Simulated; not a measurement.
# O3LaV, a composed functional: a self-consistent calculation at fixed positions

Program: an electronic-structure code (development build), plane waves with its own PAW datasets. The cell is strained, with displaced atoms. It was generated, and needn't be a real material.

## Input

Lengths are in Å, energies in eV and positions fractional. Keys for the starting density, mixing and convergence are left out.

```yaml
crystal:
  lattice:
    - [3.94135, -0.048214, 0.009182]
    - [-0.048214, 3.974529, 0.049684]
    - [0.009182, 0.049684, 3.960375]
  atoms:
    - { symbol: O, position: [0.48518, 0.500804, 0.960052], spin: 0.0 }
    - { symbol: O, position: [0.049867, 0.537183, 0.512835], spin: 0.0 }
    - { symbol: O, position: [0.497107, 0.035717, 0.497035], spin: 0.0 }
    - { symbol: La, position: [0.009717, 0.988125, 0.937644], spin: 0.0 }
    - { symbol: V, position: [0.523523, 0.456147, 0.44651], spin: 2.0 }
kpoints:
  mp_grid: { grid: [3, 3, 3], shift: [0, 0, 0] }
magnetization:
  spin_polarized: true
scf:
  occupations: { method: methfessel_paxton, width: 0.0858 }
hamiltonian:
  pseudopotentials: { kind: paw }
  xc: { preset: r2scan0, exx: 0.07 }
basis:
  ecutwfc: 500
```

## Result

The hybrid ran on the mesh above. Its free energy and density were then corrected to a 5×5×5 mesh, by adding the change that an r2SCAN run showed between the two meshes.

- Free energy: -10893.8605 eV per cell, -2178.7721 eV per atom (its zero depends on the PAW datasets)
- Valence electrons: 42
- k-points at the start of the run: 14
- Spin: collinear
- Total spin moment of the cell: about 2.0 μB

Electrons near each atom are the smooth valence density's integral over a sphere (radii in Å: O 0.95, La 1.40, V 1.40). The spheres may overlap, only waves up to 11 Å⁻¹ are summed, and the values aren't ionic charges. The spin moments are the program's own, from other spheres that don't overlap.

| Atom | Electrons | Spin moment, μB |
|---|---|---|
| O 1 | 5.76 | 0.04 |
| O 2 | 5.76 | 0.02 |
| O 3 | 5.85 | 0.01 |
| La 4 | 8.06 | 0.04 |
| V 5 | 13.59 | 1.23 |

Long-wave Fourier components of the smooth valence density, as the integral over the cell of the density times exp(-iG·r), in electrons:

| h k l | d, Å | Re | Im |
|---|---|---|---|
| 0 1 0 | 3.973 | -8.87 | -2.15 |
| 0 0 1 | 3.959 | -9.14 | 0.65 |
| 1 0 0 | 3.940 | -9.25 | -1.11 |
| 0 1 1 | 2.840 | 5.36 | 4.71 |
| 1 -1 0 | 2.833 | 6.54 | -4.08 |
| 1 0 1 | 2.800 | 7.32 | 3.00 |
| 1 0 -1 | 2.786 | 5.88 | -3.52 |
| 0 1 -1 | 2.770 | 6.99 | -0.07 |
| 1 1 0 | 2.764 | 7.60 | 4.58 |
| 1 -1 -1 | 2.319 | 8.06 | 3.78 |
| 1 1 1 | 2.289 | 6.03 | -3.75 |
| 1 -1 1 | 2.288 | 6.01 | 2.77 |
| 1 1 -1 | 2.244 | 5.68 | -2.40 |
| 0 2 0 | 1.986 | 14.7 | 0.48 |

This state isn't known to be the ground state. The atoms' spin moments are those before the correction to the finer mesh. A hybrid can settle in a wrong state on a partly filled d or f shell, so these values are doubtful.
